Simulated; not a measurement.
# Br6TeK2, a composed functional: a self-consistent calculation at fixed positions

Program: an electronic-structure code (development build), plane waves with its own PAW datasets. The cell is strained, with displaced atoms. It was generated, and needn't be a real material.

## Input

Lengths are in Å, energies in eV and positions fractional. Keys for the starting density, mixing and convergence are left out.

```yaml
crystal:
  lattice:
    - [-0.052347, 5.402611, 5.461222]
    - [5.310923, -0.037658, 5.446534]
    - [5.200456, 5.277455, 0.072809]
  atoms:
    - { symbol: Br, position: [0.776153, 0.222574, 0.278753] }
    - { symbol: Br, position: [0.23648, 0.710398, 0.245934] }
    - { symbol: Br, position: [0.231255, 0.692599, 0.810177] }
    - { symbol: Br, position: [0.764632, 0.22776, 0.769888] }
    - { symbol: Br, position: [0.274011, 0.258839, 0.73868] }
    - { symbol: Br, position: [0.705467, 0.74185, 0.282064] }
    - { symbol: Te, position: [0.006494, 0.013569, 0.968964] }
    - { symbol: K, position: [0.226796, 0.256049, 0.218551] }
    - { symbol: K, position: [0.789041, 0.733413, 0.754179] }
kpoints:
  mp_grid: { grid: [2, 2, 2], shift: [0, 0, 0] }
magnetization:
  spin_polarized: false
scf:
  occupations: { method: fermi_dirac, width: 0.0129 }
hamiltonian:
  pseudopotentials: { kind: paw }
  xc:
    exchange: pbe
    correlation: pbe
    exx: { coeff: 0.137, omega: 0.144 }
basis:
  ecutwfc: 420
```

## Result

The hybrid ran on the mesh above. Its free energy and density were then corrected to a 3×3×3 mesh, by adding the change that a PBE run showed between the two meshes.

- Free energy: -26772.0280 eV per cell, -2974.6698 eV per atom (its zero depends on the PAW datasets)
- Valence electrons: 76
- k-points at the start of the run: 8
- Spin: not polarised

Electrons near each atom are the smooth valence density's integral over a sphere (radii in Å: Br 1.40, Te 1.40, K 1.40). The spheres may overlap, only waves up to 11 Å⁻¹ are summed, and the values aren't ionic charges.

| Atom | Electrons |
|---|---|
| Br 1 | 6.06 |
| Br 2 | 6.09 |
| Br 3 | 6.10 |
| Br 4 | 6.20 |
| Br 5 | 6.03 |
| Br 6 | 6.00 |
| Te 7 | 13.90 |
| K 8 | 7.79 |
| K 9 | 7.78 |

Long-wave Fourier components of the smooth valence density, as its integral over the cell times exp(-iG·r), in electrons:

| h k l | d, Å | Re | Im |
|---|---|---|---|
| 1 0 0 | 6.253 | 16.7 | -0.94 |
| 0 1 0 | 6.232 | 10.2 | -1.34 |
| 1 1 1 | 6.170 | 9.39 | 0.99 |
| 0 0 1 | 6.061 | 15.2 | 2.14 |
| 1 1 0 | 5.417 | 8.88 | 2.51 |
| 1 0 1 | 5.356 | 9.65 | -1.16 |
| 0 1 1 | 5.280 | 9.10 | 0.65 |
| 2 1 1 | 3.841 | 14.2 | -1.52 |
| 1 -1 0 | 3.819 | 14.6 | 4.06 |
| 1 2 1 | 3.802 | 14.2 | 1.78 |
| 0 1 -1 | 3.778 | 13.1 | -2.08 |
| 1 0 -1 | 3.760 | 15.2 | -6.78 |
| 1 1 2 | 3.704 | 14.1 | 5.75 |
| 2 2 1 | 3.271 | 16.1 | 0.07 |

This state isn't known to be the ground state.
